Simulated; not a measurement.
# Hf2MnCl6, r2SCAN: a self-consistent calculation at fixed positions

Program: an electronic-structure code (development build), plane waves with its own PAW datasets. The cell is a known structure type with other elements put in, at an estimated volume. It was generated, and needn't be a real material.

## Input

Lengths are in Å, energies in eV and positions fractional. Keys for the starting density, mixing and convergence are left out.

```yaml
crystal:
  lattice:
    - [0.0, 4.61065333, 4.61065333]
    - [4.61065333, 0.0, 4.61065333]
    - [4.61065333, 4.61065333, 0.0]
  atoms:
    - { symbol: Hf, position: [0.25, 0.25, 0.25] }
    - { symbol: Hf, position: [0.75, 0.75, 0.75] }
    - { symbol: Mn, position: [0.0, 0.0, 0.0] }
    - { symbol: Cl, position: [0.755, 0.245, 0.245] }
    - { symbol: Cl, position: [0.245, 0.755, 0.245] }
    - { symbol: Cl, position: [0.245, 0.755, 0.755] }
    - { symbol: Cl, position: [0.755, 0.245, 0.755] }
    - { symbol: Cl, position: [0.245, 0.245, 0.755] }
    - { symbol: Cl, position: [0.755, 0.755, 0.245] }
kpoints:
  mp_grid: { grid: [4, 4, 4], shift: [0.0, 0.0, 0.0] }
magnetization:
  spin_polarized: false
scf:
  occupations: { method: fermi_dirac, width: 0.0311 }
  lower_state_search: "off"
hamiltonian:
  pseudopotentials: { kind: paw }
  xc: r2scan
basis:
  ecutwfc: 500
```

## Result

- Free energy: -41873.8075 eV per cell, -4652.6453 eV per atom (its zero depends on the PAW datasets)
- Energy extrapolated to zero smearing: -41873.7889 eV per cell
- Valence electrons: 109
- k-points at the start of the run: 8
- Spin: not polarised

Electrons near each atom are the smooth valence density's integral over a sphere (radii in Å: Hf 1.40, Mn 1.40, Cl 1.28). The spheres may overlap, only waves up to 11 Å⁻¹ are summed, and the values aren't ionic charges.

| Atom | Electrons |
|---|---|
| Hf 1 | 23.40 |
| Hf 2 | 23.40 |
| Mn 3 | 15.15 |
| Cl 4 | 6.26 |
| Cl 5 | 6.26 |
| Cl 6 | 6.26 |
| Cl 7 | 6.26 |
| Cl 8 | 6.26 |
| Cl 9 | 6.26 |

Long-wave Fourier components of the smooth valence density, as its integral over the cell times exp(-iG·r), in electrons:

| h k l | d, Å | Re | Im |
|---|---|---|---|
| 0 0 1 | 5.324 | 14.2 | 0.00 |
| 0 1 0 | 5.324 | 14.2 | 0.00 |
| 1 0 0 | 5.324 | 14.2 | 0.00 |
| 1 1 1 | 5.324 | 14.2 | 0.00 |
| 0 1 1 | 4.611 | -19.1 | 0.00 |
| 1 0 1 | 4.611 | -19.1 | 0.00 |
| 1 1 0 | 4.611 | -19.1 | 0.00 |
| 0 1 -1 | 3.260 | 39.4 | 0.00 |
| 1 0 -1 | 3.260 | 39.4 | 0.00 |
| 1 1 2 | 3.260 | 39.4 | 0.00 |
| 1 -1 0 | 3.260 | 39.4 | 0.00 |
| 1 2 1 | 3.260 | 39.4 | 0.00 |
| 2 1 1 | 3.260 | 39.4 | 0.00 |
| 0 1 2 | 2.780 | 9.77 | 0.00 |

This state isn't known to be the ground state.
